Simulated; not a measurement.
# As2Rb4O8, PBE: a self-consistent calculation at fixed positions

Program: an electronic-structure code (development build), plane waves with its own PAW datasets. The cell is a known structure type with other elements put in, at an estimated volume. It was generated, and needn't be a real material.

## Input

Lengths are in Å, energies in eV and positions fractional. Keys for the starting density, mixing and convergence are left out.

```yaml
crystal:
  lattice:
    - [0.0, 5.267761, 5.267761]
    - [5.267761, 0.0, 5.267761]
    - [5.267761, 5.267761, 0.0]
  atoms:
    - { symbol: As, position: [0.125, 0.125, 0.125] }
    - { symbol: As, position: [0.875, 0.875, 0.875] }
    - { symbol: Rb, position: [0.5, 0.5, 0.5] }
    - { symbol: Rb, position: [0.0, 0.5, 0.5] }
    - { symbol: Rb, position: [0.5, 0.5, 0.0] }
    - { symbol: Rb, position: [0.5, 0.0, 0.5] }
    - { symbol: O, position: [0.2616, 0.2616, 0.2616] }
    - { symbol: O, position: [0.2848, 0.7384, 0.7384] }
    - { symbol: O, position: [0.2616, 0.2616, 0.7152] }
    - { symbol: O, position: [0.7384, 0.2848, 0.7384] }
    - { symbol: O, position: [0.7152, 0.2616, 0.2616] }
    - { symbol: O, position: [0.7384, 0.7384, 0.7384] }
    - { symbol: O, position: [0.2616, 0.7152, 0.2616] }
    - { symbol: O, position: [0.7384, 0.7384, 0.2848] }
kpoints:
  mp_grid: { grid: [3, 3, 3], shift: [0.0, 0.0, 0.0] }
magnetization:
  spin_polarized: false
scf:
  occupations: { method: gaussian, width: 0.1173 }
  lower_state_search: "off"
hamiltonian:
  pseudopotentials: { kind: paw }
  xc: pbe
basis:
  ecutwfc: 420
```

## Result

- Free energy: -27297.1942 eV per cell, -1949.7996 eV per atom (its zero depends on the PAW datasets)
- Energy extrapolated to zero smearing: -27297.0448 eV per cell
- Valence electrons: 114
- k-points at the start of the run: 4
- Spin: not polarised

Electrons near each atom are the smooth valence density's integral over a sphere (radii in Å: As 1.40, Rb 1.40, O 0.95). The spheres may overlap, only waves up to 11 Å⁻¹ are summed, and the values aren't ionic charges.

| Atom | Electrons |
|---|---|
| As 1 | 13.17 |
| As 2 | 13.17 |
| Rb 3 | 7.59 |
| Rb 4 | 7.59 |
| Rb 5 | 7.59 |
| Rb 6 | 7.59 |
| O 7 | 5.34 |
| O 8 | 5.34 |
| O 9 | 5.34 |
| O 10 | 5.34 |
| O 11 | 5.34 |
| O 12 | 5.34 |
| O 13 | 5.34 |
| O 14 | 5.34 |

Long-wave Fourier components of the smooth valence density, as its integral over the cell times exp(-iG·r), in electrons:

| h k l | d, Å | Re | Im |
|---|---|---|---|
| 0 0 1 | 6.083 | -0.85 | 0.00 |
| 0 1 0 | 6.083 | -0.85 | 0.00 |
| 1 0 0 | 6.083 | -0.85 | 0.00 |
| 1 1 1 | 6.083 | 0.85 | 0.00 |
| 0 1 -1 | 3.725 | 22.7 | 0.00 |
| 1 0 -1 | 3.725 | 22.7 | 0.00 |
| 1 1 2 | 3.725 | -22.7 | 0.00 |
| 1 2 1 | 3.725 | -22.7 | 0.00 |
| 1 -1 0 | 3.725 | 22.7 | 0.00 |
| 2 1 1 | 3.725 | -22.7 | 0.00 |
| 0 1 2 | 3.177 | -22.1 | 0.00 |
| 0 2 1 | 3.177 | -22.1 | 0.00 |
| 1 0 2 | 3.177 | -22.1 | 0.00 |
| 1 1 -1 | 3.177 | 22.1 | 0.00 |

This state isn't known to be the ground state.
